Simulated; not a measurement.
# F6CdPd, RPBE with spin-orbit coupling: a self-consistent calculation at fixed positions

Program: an electronic-structure code (development build), plane waves with its own PAW datasets. The cell is strained, with displaced atoms. It was generated, and needn't be a real material.

## Input

Lengths are in Å, energies in eV and positions fractional. Keys for the starting density, mixing and convergence are left out.

```yaml
crystal:
  lattice:
    - [5.061156, -0.017662, 0.048359]
    - [-2.545874, 4.508277, -0.099937]
    - [-2.490015, 1.426048, 4.609266]
  atoms:
    - { symbol: F, position: [0.249563, 0.075665, 0.763249] }
    - { symbol: F, position: [0.929981, 0.423883, 0.738727] }
    - { symbol: F, position: [0.552966, 0.742309, 0.747219] }
    - { symbol: F, position: [0.741273, 0.907419, 0.248443] }
    - { symbol: F, position: [0.076682, 0.570641, 0.232826] }
    - { symbol: F, position: [0.415112, 0.215373, 0.227648] }
    - { symbol: Cd, position: [0.518617, 0.50703, 0.509091] }
    - { symbol: Pd, position: [0.974154, 0.010044, 0.988633], spin: 1, spin_axis: [-0.45861, 0.26265, 0.84894] }
kpoints:
  mp_grid: { grid: [4, 4, 4], shift: [0.0, 0.0, 0.5] }
magnetization:
  noncollinear: true
  spin_orbit: true
scf:
  occupations: { method: fermi_dirac }
hamiltonian:
  pseudopotentials: { kind: paw_fr }
  xc: rpbe
basis:
  ecutwfc: 420
```

## Result

- Free energy: -20105.4722 eV per cell, -2513.1840 eV per atom (its zero depends on the PAW datasets)
- Energy extrapolated to zero smearing: -20105.4661 eV per cell
- Valence electrons: 80
- k-points at the start of the run: 64
- Spin: spinor wavefunctions, with every site's spin moment under 0.01 μB

Electrons near each atom are the smooth valence density's integral over a sphere (radii in Å: F 0.96, Cd 1.40, Pd 1.40). The spheres may overlap, only waves up to 11 Å⁻¹ are summed, and the values aren't ionic charges.

| Atom | Electrons |
|---|---|
| F 1 | 6.64 |
| F 2 | 6.67 |
| F 3 | 6.67 |
| F 4 | 6.70 |
| F 5 | 6.61 |
| F 6 | 6.63 |
| Cd 7 | 18.95 |
| Pd 8 | 17.16 |

Long-wave Fourier components of the smooth valence density, as its integral over the cell times exp(-iG·r), in electrons:

| h k l | d, Å | Re | Im |
|---|---|---|---|
| 0 0 1 | 4.656 | -0.43 | 2.01 |
| 0 1 0 | 4.325 | -1.45 | 0.37 |
| 1 0 0 | 4.195 | -2.57 | 2.66 |
| 1 -1 -1 | 4.176 | -1.23 | 0.88 |
| 1 -1 0 | 3.795 | 25.8 | 2.01 |
| 0 1 1 | 3.723 | 28.0 | -3.22 |
| 1 0 -1 | 3.722 | 25.8 | -1.00 |
| 0 1 -1 | 2.805 | 24.3 | -0.79 |
| 1 0 1 | 2.735 | 23.7 | -1.01 |
| 1 -1 -2 | 2.697 | 24.8 | -0.69 |
| 1 -2 -1 | 2.587 | 11.1 | 3.79 |
| 1 1 0 | 2.572 | 5.91 | -2.52 |
| 2 -1 -1 | 2.530 | 4.43 | 2.04 |
| 1 -1 1 | 2.399 | -2.76 | 3.28 |

This state isn't known to be the ground state.
